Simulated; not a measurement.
# Ba2Ti2O6, r2SCAN +U: a self-consistent calculation at fixed positions

Program: an electronic-structure code (development build), plane waves with its own PAW datasets. The cell matches entry 9016084 of the Crystallography Open Database, at 1.036 times its volume per atom.

## Input

Lengths are in Å, energies in eV and positions fractional. Keys for the starting density, mixing and convergence are left out.

```yaml
crystal:
  lattice:
    - [-4.03121351, 0.0, 0.0]
    - [0.0, -2.8705992, 2.87945268]
    - [0.0, 5.74119841, 5.75890535]
  atoms:
    - { symbol: Ba, position: [0.0, 0.0, 0.0] }
    - { symbol: Ba, position: [0.0, 0.0, 0.5] }
    - { symbol: Ti, position: [0.5, 0.5079, 0.25395] }
    - { symbol: Ti, position: [0.5, 0.5079, 0.75395] }
    - { symbol: O, position: [0.0, 0.4921, 0.24605] }
    - { symbol: O, position: [0.0, 0.4921, 0.74605] }
    - { symbol: O, position: [0.5, 0.99371, 0.251255] }
    - { symbol: O, position: [0.5, 0.99371, 0.751255] }
    - { symbol: O, position: [0.5, 0.50251, 0.496855] }
    - { symbol: O, position: [0.5, 0.50251, 0.996855] }
kpoints:
  mp_grid: { grid: [5, 5, 3], shift: [0.5, 0.5, 0.0] }
magnetization:
  spin_polarized: true
scf:
  occupations: { method: fermi_dirac }
hamiltonian:
  pseudopotentials: { kind: paw }
  xc: r2scan
  hubbard:
    projectors: all-electron-ortho-atomic
    sites: [{ species: Ti, l: d, u_eff: 3.74 }]
basis:
  ecutwfc: 500
```

## Result

- Free energy: -20361.1989 eV per cell, -2036.1199 eV per atom (its zero depends on the PAW datasets)
- Energy extrapolated to zero smearing: -20361.1989 eV per cell
- Valence electrons: 80
- k-points at the start of the run: 24
- Spin: collinear, with every site's spin moment under 0.01 μB

Electrons near each atom are the smooth valence density's integral over a sphere (radii in Å: Ba 1.40, Ti 1.40, O 0.95). The spheres may overlap, only waves up to 11 Å⁻¹ are summed, and the values aren't ionic charges.

| Atom | Electrons |
|---|---|
| Ba 1 | 7.41 |
| Ba 2 | 7.41 |
| Ti 3 | 11.36 |
| Ti 4 | 11.36 |
| O 5 | 5.74 |
| O 6 | 5.74 |
| O 7 | 5.74 |
| O 8 | 5.74 |
| O 9 | 5.74 |
| O 10 | 5.74 |

Long-wave Fourier components of the smooth valence density, as its integral over the cell times exp(-iG·r), in electrons:

| h k l | d, Å | Re | Im |
|---|---|---|---|
| 0 1 0 | 4.066 | -16.9 | 0.93 |
| 0 0 2 | 4.066 | -16.9 | 0.93 |
| 1 0 0 | 4.031 | -16.9 | 0.00 |
| 0 1 2 | 2.880 | 11.0 | -0.94 |
| 0 1 -2 | 2.871 | 11.0 | 0.00 |
| 1 1 0 | 2.863 | 11.0 | -1.63 |
| 1 -1 0 | 2.863 | 11.0 | 1.63 |
| 1 0 2 | 2.863 | 11.0 | -1.63 |
| 1 0 -2 | 2.863 | 11.0 | 1.63 |
| 1 1 2 | 2.343 | 14.7 | 2.26 |
| 1 -1 -2 | 2.343 | 14.7 | -2.26 |
| 1 1 -2 | 2.338 | 14.6 | 0.00 |
| 1 -1 2 | 2.338 | 14.6 | 0.00 |
| 0 2 0 | 2.033 | 30.3 | -0.02 |

This state isn't known to be the ground state.
